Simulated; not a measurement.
# O16S4Li4K4Br, PBE: a self-consistent calculation at fixed positions

Program: an electronic-structure code (development build), plane waves with its own PAW datasets. The cell is a crystal's, with a point defect. It was generated, and needn't be a real material.

## Input

Lengths are in Å, energies in eV and positions fractional. Keys for the starting density, mixing and convergence are left out.

```yaml
crystal:
  lattice:
    - [7.839505, 4.527709, 0.041353]
    - [-2.574148, 4.460123, -0.086046]
    - [5.313783, -0.071285, 8.798713]
  atoms:
    - { symbol: O, position: [0.327772, 0.61872, 0.940345] }
    - { symbol: O, position: [0.8195, 0.105792, 0.94487] }
    - { symbol: O, position: [0.096123, 0.500416, 0.458758] }
    - { symbol: O, position: [0.607085, 0.00234, 0.449002] }
    - { symbol: O, position: [0.055864, 0.593824, 0.951908] }
    - { symbol: O, position: [0.554862, 0.097171, 0.948571] }
    - { symbol: O, position: [0.477121, 0.572912, 0.447391] }
    - { symbol: O, position: [0.976707, 0.086726, 0.453977] }
    - { symbol: O, position: [0.19185, 0.207024, 0.95522] }
    - { symbol: O, position: [0.69833, 0.699849, 0.948819] }
    - { symbol: O, position: [0.240763, 0.102188, 0.451237] }
    - { symbol: O, position: [0.743121, 0.601905, 0.451853] }
    - { symbol: S, position: [0.218536, 0.444396, 0.90085] }
    - { symbol: S, position: [0.715681, 0.945093, 0.901788] }
    - { symbol: S, position: [0.135859, 0.211279, 0.398022] }
    - { symbol: S, position: [0.641889, 0.715065, 0.401781] }
    - { symbol: Li, position: [0.411363, 0.2491, 0.507905] }
    - { symbol: Li, position: [0.913501, 0.753771, 0.514154] }
    - { symbol: Li, position: [0.327523, 0.006971, 0.01047] }
    - { symbol: Li, position: [0.825959, 0.499296, 0.009234] }
    - { symbol: K, position: [0.408008, 0.597125, 0.196137] }
    - { symbol: K, position: [0.898485, 0.098306, 0.194362] }
    - { symbol: K, position: [0.150456, 0.846758, 0.697607] }
    - { symbol: K, position: [0.655493, 0.354192, 0.699715] }
    - { symbol: O, position: [0.299925, 0.352679, 0.732041] }
    - { symbol: O, position: [0.798264, 0.864805, 0.732596] }
    - { symbol: O, position: [0.21762, 0.117434, 0.231273] }
    - { symbol: O, position: [0.717579, 0.618577, 0.22816] }
    - { symbol: Br, position: [0.089014, 0.530646, 0.096981] }
kpoints:
  mp_grid: { grid: [3, 4, 2], shift: [0.0, 0.5, 0.0] }
magnetization:
  spin_polarized: false
scf:
  occupations: { method: fermi_dirac }
  lower_state_search: "off"
hamiltonian:
  pseudopotentials: { kind: paw }
  xc: pbe
basis:
  ecutwfc: 420
```

## Result

- Free energy: -22434.9994 eV per cell, -773.6207 eV per atom (its zero depends on the PAW datasets)
- Energy extrapolated to zero smearing: -22434.8938 eV per cell
- Valence electrons: 175
- k-points at the start of the run: 12
- Spin: not polarised

Electrons near each atom are the smooth valence density's integral over a sphere (radii in Å: O 0.95, S 1.32, Li 1.40, K 1.40, Br 1.40). The spheres may overlap, only waves up to 11 Å⁻¹ are summed, and the values aren't ionic charges.

| Atom | Electrons |
|---|---|
| O 1 | 6.06 |
| O 2 | 6.10 |
| O 3 | 6.05 |
| O 4 | 6.05 |
| O 5 | 6.17 |
| O 6 | 6.00 |
| O 7 | 5.81 |
| O 8 | 5.92 |
| O 9 | 6.17 |
| O 10 | 5.99 |
| O 11 | 5.98 |
| O 12 | 6.02 |
| S 13 | 11.69 |
| S 14 | 10.90 |
| S 15 | 10.53 |
| S 16 | 10.14 |
| Li 17 | 3.56 |
| Li 18 | 3.65 |
| Li 19 | 3.59 |
| Li 20 | 3.56 |
| K 21 | 7.82 |
| K 22 | 7.88 |
| K 23 | 7.82 |
| K 24 | 7.82 |
| O 25 | 5.97 |
| O 26 | 5.99 |
| O 27 | 6.00 |
| O 28 | 5.92 |
| Br 29 | 8.25 |

Long-wave Fourier components of the smooth valence density, as its integral over the cell times exp(-iG·r), in electrons:

| h k l | d, Å | Re | Im |
|---|---|---|---|
| 0 0 1 | 8.731 | 5.33 | -2.81 |
| 1 0 1 | 8.067 | 1.70 | -5.18 |
| 1 0 0 | 8.007 | 5.38 | -2.10 |
| 0 1 -1 | 4.983 | -4.05 | -1.53 |
| 1 0 2 | 4.917 | -0.27 | -6.32 |
| 0 1 0 | 4.894 | -4.95 | 0.57 |
| 1 0 -1 | 4.876 | 4.04 | 0.19 |
| 2 0 1 | 4.526 | -6.60 | -5.28 |
| 1 1 0 | 4.476 | -10.2 | 3.21 |
| 1 -1 1 | 4.474 | -7.62 | 4.17 |
| 0 0 2 | 4.366 | 25.1 | 24.3 |
| 1 -1 2 | 4.037 | -29.8 | 16.5 |
| 2 0 2 | 4.034 | 26.0 | -16.8 |
| 1 1 -1 | 4.023 | 24.2 | 11.6 |

This state isn't known to be the ground state.
